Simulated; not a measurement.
# Ag2Si2, r2SCAN: a self-consistent calculation at fixed positions

Program: an electronic-structure code (development build), plane waves with its own PAW datasets. The cell is a known structure type with other elements put in, then strained and with its atoms displaced. It was generated, and needn't be a real material.

## Input

Lengths are in Å, energies in eV and positions fractional. Keys for the starting density, mixing and convergence are left out.

```yaml
crystal:
  lattice:
    - [3.772346, 0.084825, -0.038643]
    - [-1.812712, 3.071994, 0.089078]
    - [-0.063229, 0.131797, 5.988624]
  atoms:
    - { symbol: Ag, position: [0.340011, 0.693297, 0.986296] }
    - { symbol: Ag, position: [0.677734, 0.316626, 0.519132] }
    - { symbol: Si, position: [0.360196, 0.650439, 0.38549] }
    - { symbol: Si, position: [0.675921, 0.331428, 0.887693] }
kpoints:
  mp_grid: { grid: [6, 6, 3], shift: [0.5, 0.0, 0.5] }
magnetization:
  spin_polarized: false
scf:
  occupations: { method: fermi_dirac }
  lower_state_search: "off"
hamiltonian:
  pseudopotentials: { kind: paw }
  xc: r2scan
basis:
  ecutwfc: 500
```

## Result

- Free energy: -16480.5850 eV per cell, -4120.1462 eV per atom (its zero depends on the PAW datasets)
- Energy extrapolated to zero smearing: -16480.5600 eV per cell
- Valence electrons: 46
- k-points at the start of the run: 54
- Spin: not polarised

Electrons near each atom are the smooth valence density's integral over a sphere (radii in Å: Ag 1.40, Si 1.40). The spheres may overlap, only waves up to 11 Å⁻¹ are summed, and the values aren't ionic charges.

| Atom | Electrons |
|---|---|
| Ag 1 | 18.76 |
| Ag 2 | 18.73 |
| Si 3 | 3.81 |
| Si 4 | 4.33 |

Long-wave Fourier components of the smooth valence density, as its integral over the cell times exp(-iG·r), in electrons:

| h k l | d, Å | Re | Im |
|---|---|---|---|
| 0 0 1 | 5.983 | 0.09 | 3.46 |
| 1 0 0 | 3.292 | -14.5 | 0.91 |
| 1 -1 0 | 3.158 | -17.2 | 0.52 |
| 0 1 0 | 3.110 | -10.9 | 0.22 |
| 0 0 2 | 2.991 | 24.8 | 1.23 |
| 1 0 1 | 2.889 | -2.50 | -21.1 |
| 1 0 -1 | 2.879 | 0.35 | -18.8 |
| 1 -1 -1 | 2.842 | -1.12 | 19.3 |
| 0 1 1 | 2.812 | 2.04 | 20.0 |
| 1 -1 1 | 2.746 | 1.39 | 15.5 |
| 0 1 -1 | 2.710 | -0.42 | 21.2 |
| 1 0 2 | 2.219 | -5.76 | 0.26 |
| 1 -1 -2 | 2.219 | -8.49 | 0.13 |
| 1 0 -2 | 2.209 | -12.4 | 0.51 |

This state isn't known to be the ground state.
